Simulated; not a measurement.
# RbAl, PBE0: a self-consistent calculation at fixed positions

Program: an electronic-structure code (development build), plane waves with its own PAW datasets. The cell is a known structure type with other elements put in, at an estimated volume. It was generated, and needn't be a real material.

## Input

Lengths are in Å, energies in eV and positions fractional. Keys for the starting density, mixing and convergence are left out.

```yaml
crystal:
  lattice:
    - [3.839565, 0.0, 0.0]
    - [0.0, 3.839565, 0.0]
    - [0.0, 0.0, 3.839565]
  atoms:
    - { symbol: Rb, position: [0.5, 0.5, 0.5] }
    - { symbol: Al, position: [0.0, 0.0, 0.0] }
kpoints:
  mp_grid: { grid: [3, 3, 3], shift: [0, 0, 0] }
magnetization:
  spin_polarized: false
scf:
  occupations: { method: gaussian, width: 0.0479 }
hamiltonian:
  pseudopotentials: { kind: paw }
  xc: pbe0
basis:
  ecutwfc: 420
```

## Result

The hybrid ran on the mesh above. Its free energy and density were then corrected to a 5×5×5 mesh, by adding the change that a PBE run showed between the two meshes.

- Free energy: -3805.5201 eV per cell, -1902.7600 eV per atom (its zero depends on the PAW datasets)
- Valence electrons: 12
- k-points at the start of the run: 4
- Spin: not polarised

Electrons near each atom are the smooth valence density's integral over a sphere (radii in Å: Rb 1.40, Al 1.40). The spheres may overlap, only waves up to 11 Å⁻¹ are summed, and the values aren't ionic charges.

| Atom | Electrons |
|---|---|
| Rb 1 | 7.56 |
| Al 2 | 1.76 |

Long-wave Fourier components of the smooth valence density, as its integral over the cell times exp(-iG·r), in electrons:

| h k l | d, Å | Re | Im |
|---|---|---|---|
| 0 0 1 | 3.840 | -4.34 | 0.00 |
| 0 1 0 | 3.840 | -4.34 | 0.00 |
| 1 0 0 | 3.840 | -4.34 | 0.00 |
| 0 1 1 | 2.715 | 3.81 | 0.00 |
| 0 1 -1 | 2.715 | 3.81 | 0.00 |
| 1 0 1 | 2.715 | 3.81 | 0.00 |
| 1 0 -1 | 2.715 | 3.81 | 0.00 |
| 1 1 0 | 2.715 | 3.81 | 0.00 |
| 1 -1 0 | 2.715 | 3.81 | 0.00 |
| 1 1 1 | 2.217 | -2.51 | 0.00 |
| 1 1 -1 | 2.217 | -2.51 | 0.00 |
| 1 -1 1 | 2.217 | -2.51 | 0.00 |
| 1 -1 -1 | 2.217 | -2.51 | 0.00 |
| 0 0 2 | 1.920 | 1.52 | 0.00 |

A later search on this cell and these settings reached a state 55 meV per atom lower, so the state above isn't the ground state.
